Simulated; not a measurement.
# SnNiS4Cu2, r2SCAN with spin-orbit coupling: a self-consistent calculation at fixed positions

Program: an electronic-structure code (development build), plane waves with its own PAW datasets. The cell is a known structure type with other elements put in, at an estimated volume. It was generated, and needn't be a real material.

## Input

Lengths are in Å, energies in eV and positions fractional. Keys for the starting density, mixing and convergence are left out.

```yaml
crystal:
  lattice:
    - [0.0, 5.401102, 0.0]
    - [5.401102, 0.0, 0.0]
    - [2.700551, 2.700551, -5.400001]
  atoms:
    - { symbol: Sn, position: [0.5, 0.5, 0.0] }
    - { symbol: Ni, position: [0.0, 0.0, 0.0], spin: 2, spin_axis: [0.4083, 0.4083, -0.81644] }
    - { symbol: S, position: [0.3753, 0.3753, 0.7336] }
    - { symbol: S, position: [0.6247, 0.1089, 0.2664] }
    - { symbol: S, position: [0.8911, 0.8911, 0.7336] }
    - { symbol: S, position: [0.1089, 0.6247, 0.2664] }
    - { symbol: Cu, position: [0.75, 0.25, 0.5], spin: 1, spin_axis: [0.4083, 0.4083, -0.81644] }
    - { symbol: Cu, position: [0.25, 0.75, 0.5], spin: 1, spin_axis: [0.4083, 0.4083, -0.81644] }
kpoints:
  mp_grid: { grid: [4, 4, 4], shift: [0.0, 0.0, 0.5] }
magnetization:
  noncollinear: true
  spin_orbit: true
scf:
  occupations: { method: fermi_dirac, width: 0.0391 }
hamiltonian:
  pseudopotentials: { kind: paw_fr }
  xc: r2scan
basis:
  ecutwfc: 500
```

## Result

- Free energy: -28756.6705 eV per cell, -3594.5838 eV per atom (its zero depends on the PAW datasets)
- Energy extrapolated to zero smearing: -28756.6663 eV per cell
- Valence electrons: 94
- k-points at the start of the run: 32
- Spin: spinor wavefunctions
- Total spin moment of the cell: about (0.8, 0.8, -1.6) μB

Electrons near each atom are the smooth valence density's integral over a sphere (radii in Å: Sn 1.40, Ni 1.38, S 1.32, Cu 1.40). The spheres may overlap, only waves up to 11 Å⁻¹ are summed, and the values aren't ionic charges. The spin moments are the program's own, under a smooth weight round each atom that overlaps its neighbours', so an atom can show some of a neighbour's spin and they needn't add up to the total.

| Atom | Electrons | Spin moment (x, y, z), μB |
|---|---|---|
| Sn 1 | 12.32 | 0.00, 0.00, -0.01 |
| Ni 2 | 17.42 | 0.53, 0.53, -1.07 |
| S 3 | 5.48 | 0.02, 0.02, -0.05 |
| S 4 | 5.47 | 0.03, 0.03, -0.07 |
| S 5 | 5.47 | 0.03, 0.03, -0.07 |
| S 6 | 5.47 | 0.03, 0.03, -0.07 |
| Cu 7 | 18.81 | 0.04, 0.04, -0.09 |
| Cu 8 | 18.81 | 0.04, 0.04, -0.09 |

Long-wave Fourier components of the smooth valence density, as its integral over the cell times exp(-iG·r), in electrons:

| h k l | d, Å | Re | Im |
|---|---|---|---|
| 0 0 1 | 5.400 | -8.94 | 0.00 |
| 0 1 0 | 4.831 | 5.60 | 0.02 |
| 0 1 1 | 4.831 | 5.62 | 0.00 |
| 1 0 0 | 4.831 | 5.60 | 0.02 |
| 1 0 1 | 4.831 | 5.62 | 0.00 |
| 1 1 1 | 3.819 | -7.52 | 0.04 |
| 1 -1 0 | 3.819 | -7.49 | 0.00 |
| 1 1 0 | 3.118 | 51.7 | 11.2 |
| 1 1 2 | 3.118 | 51.7 | -11.1 |
| 1 -1 1 | 3.118 | 51.7 | 11.1 |
| 1 -1 -1 | 3.118 | 51.7 | -11.1 |
| 0 1 2 | 2.996 | 5.10 | 0.00 |
| 0 1 -1 | 2.996 | 5.06 | 0.03 |
| 1 0 2 | 2.996 | 5.10 | 0.00 |

This state isn't known to be the ground state.
